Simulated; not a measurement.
# Bi4Y2I2O8, PBE: a self-consistent calculation at fixed positions

Program: an electronic-structure code (development build), plane waves with its own PAW datasets. The cell is a slab in vacuum. It was generated, and needn't be a real material.

## Input

Lengths are in Å, energies in eV and positions fractional. Keys for the starting density, mixing and convergence are left out.

```yaml
crystal:
  lattice:
    - [4.057498, 0.0, 0.0]
    - [-0.137589, 9.695789, 0.0]
    - [0.0, 0.0, 20.4918334]
  atoms:
    - { symbol: Bi, position: [0.476996, 0.726618, 0.35829644] }
    - { symbol: Bi, position: [0.477013, 0.767771, 0.54382748] }
    - { symbol: Bi, position: [0.517287, 0.271498, 0.35116013] }
    - { symbol: Bi, position: [0.507314, 0.295976, 0.53783755] }
    - { symbol: "Y", position: [0.009555, 0.003673, 0.45742813] }
    - { symbol: "Y", position: [0.015054, 0.054279, 0.64307441] }
    - { symbol: I, position: [0.053, 0.524505, 0.4535951] }
    - { symbol: I, position: [0.923171, 0.512083, 0.6463837] }
    - { symbol: O, position: [0.047288, 0.842638, 0.3582156] }
    - { symbol: O, position: [0.054121, 0.885321, 0.56163986] }
    - { symbol: O, position: [0.510163, 0.888633, 0.44713217] }
    - { symbol: O, position: [0.458403, 0.903542, 0.63841491] }
    - { symbol: O, position: [0.014443, 0.136614, 0.37238845] }
    - { symbol: O, position: [0.979042, 0.174621, 0.55560436] }
    - { symbol: O, position: [0.548022, 0.164882, 0.44213814] }
    - { symbol: O, position: [0.481634, 0.173462, 0.64883987] }
kpoints:
  mp_grid: { grid: [5, 2, 1], shift: [0.0, 0.5, 0.0] }
magnetization:
  spin_polarized: false
scf:
  occupations: { method: fermi_dirac }
hamiltonian:
  pseudopotentials: { kind: paw }
  xc: pbe
basis:
  ecutwfc: 420
efield:
  axis: 3
  dipole_correction: true
  amplitude: 0.004
```

## Result

- Free energy: -76850.6541 eV per cell, -4803.1659 eV per atom (its zero depends on the PAW datasets)
- Energy extrapolated to zero smearing: -76850.5126 eV per cell
- Valence electrons: 164
- k-points at the start of the run: 5
- Spin: not polarised

Electrons near each atom are the smooth valence density's integral over a sphere (radii in Å: Bi 1.40, Y 1.40, I 1.40, O 0.95). The spheres may overlap, only waves up to 11 Å⁻¹ are summed, and the values aren't ionic charges.

| Atom | Electrons |
|---|---|
| Bi 1 | 12.66 |
| Bi 2 | 12.70 |
| Bi 3 | 12.64 |
| Bi 4 | 12.55 |
| Y 5 | 8.88 |
| Y 6 | 8.93 |
| I 7 | 15.08 |
| I 8 | 15.01 |
| O 9 | 5.56 |
| O 10 | 5.65 |
| O 11 | 5.64 |
| O 12 | 5.50 |
| O 13 | 5.53 |
| O 14 | 5.64 |
| O 15 | 5.62 |
| O 16 | 5.53 |

Long-wave Fourier components of the smooth valence density, as the integral over the cell of the density times exp(-iG·r), in electrons:

| h k l | d, Å | Re | Im |
|---|---|---|---|
| 0 0 1 | 20.492 | -128 | -0.95 |
| 0 0 2 | 10.246 | 46.4 | 1.69 |
| 0 1 0 | 9.696 | 10.5 | -3.43 |
| 0 1 1 | 8.764 | -5.78 | 1.25 |
| 0 1 -1 | 8.764 | -12.2 | 2.38 |
| 0 1 2 | 7.042 | 0.82 | 0.96 |
| 0 1 -2 | 7.042 | 8.60 | 1.56 |
| 0 0 3 | 6.831 | 20.6 | -2.12 |
| 0 1 3 | 5.584 | 2.62 | 0.02 |
| 0 1 -3 | 5.584 | -0.47 | -4.99 |
| 0 0 4 | 5.123 | -35.7 | 1.93 |
| 0 2 0 | 4.848 | -9.92 | -1.28 |
| 0 2 1 | 4.718 | 8.30 | 21.1 |
| 0 2 -1 | 4.718 | 6.17 | -22.9 |

This state isn't known to be the ground state.
